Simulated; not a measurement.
# Cl8Ga2PtFBr2, a composed functional: a self-consistent calculation at fixed positions

Program: an electronic-structure code (development build), plane waves with its own PAW datasets. The cell is a stack of two films. It was generated, and needn't be a real material.

## Input

Lengths are in Å, energies in eV and positions fractional. Keys for the starting density, mixing and convergence are left out.

```yaml
crystal:
  lattice:
    - [6.738078, -0.028509, -0.085446]
    - [0.289191, -6.317986, 0.224063]
    - [-0.11585, -0.326074, 9.323061]
  atoms:
    - { symbol: Cl, position: [0.410076, 0.825012, 0.481499] }
    - { symbol: Cl, position: [0.945754, 0.101451, 0.25025] }
    - { symbol: Cl, position: [0.472341, 0.312201, 0.298831] }
    - { symbol: Cl, position: [0.139173, 0.607194, 0.111762] }
    - { symbol: Cl, position: [0.88228, 0.606984, 0.432317] }
    - { symbol: Cl, position: [0.214263, 0.341354, 0.613374] }
    - { symbol: Cl, position: [0.757462, 0.171021, 0.648095] }
    - { symbol: Cl, position: [0.628028, 0.73568, 0.079803] }
    - { symbol: Ga, position: [0.471636, 0.133224, 0.50504] }
    - { symbol: Ga, position: [0.881181, 0.803968, 0.218542] }
    - { symbol: Pt, position: [0.209215, 0.46598, 0.370364] }
    - { symbol: F, position: [0.338551, 0.386915, 0.877835] }
    - { symbol: Br, position: [0.649744, 0.65986, 0.87291] }
    - { symbol: Br, position: [0.014305, 0.138893, 0.873037] }
kpoints:
  mp_grid: { grid: [3, 3, 2], shift: [0.5, 0.5, 0.5] }
magnetization:
  spin_polarized: false
scf:
  occupations: { method: fermi_dirac }
  lower_state_search: "off"
hamiltonian:
  pseudopotentials: { kind: paw }
  xc:
    exchange: { pbe: { weight: 1.0, kappa: 0.718, mu: 0.2311 } }
    correlation: lda
basis:
  ecutwfc: 420
```

## Result

- Free energy: -35540.8966 eV per cell, -2538.6355 eV per atom (its zero depends on the PAW datasets)
- Energy extrapolated to zero smearing: -35540.8030 eV per cell
- Valence electrons: 121
- k-points at the start of the run: 9
- Spin: not polarised

Electrons near each atom are the smooth valence density's integral over a sphere (radii in Å: Cl 1.28, Ga 1.40, Pt 1.40, F 0.96, Br 1.40). The spheres may overlap, only waves up to 11 Å⁻¹ are summed, and the values aren't ionic charges.

| Atom | Electrons |
|---|---|
| Cl 1 | 6.34 |
| Cl 2 | 6.36 |
| Cl 3 | 6.51 |
| Cl 4 | 6.18 |
| Cl 5 | 6.25 |
| Cl 6 | 6.21 |
| Cl 7 | 6.17 |
| Cl 8 | 6.42 |
| Ga 9 | 12.43 |
| Ga 10 | 12.53 |
| Pt 11 | 17.13 |
| F 12 | 6.53 |
| Br 13 | 6.13 |
| Br 14 | 5.87 |

Long-wave Fourier components of the smooth valence density, as its integral over the cell times exp(-iG·r), in electrons:

| h k l | d, Å | Re | Im |
|---|---|---|---|
| 0 0 1 | 9.303 | -20.1 | -23.8 |
| 1 0 0 | 6.728 | 0.60 | -9.78 |
| 0 1 0 | 6.305 | -13.1 | -6.00 |
| 1 0 -1 | 5.527 | 11.6 | 25.7 |
| 0 1 1 | 5.400 | 15.9 | 23.6 |
| 1 0 1 | 5.379 | 8.36 | 0.03 |
| 0 1 -1 | 5.055 | -17.3 | 10.2 |
| 1 1 0 | 4.723 | -21.2 | 30.8 |
| 0 0 2 | 4.652 | 2.03 | 14.1 |
| 1 -1 0 | 4.487 | 15.4 | 13.5 |
| 1 1 1 | 4.269 | 33.4 | -5.28 |
| 1 -1 -1 | 4.156 | 22.7 | 8.04 |
| 1 1 -1 | 4.156 | -6.69 | -18.5 |
| 1 -1 1 | 3.936 | 18.0 | 0.67 |

This state isn't known to be the ground state.
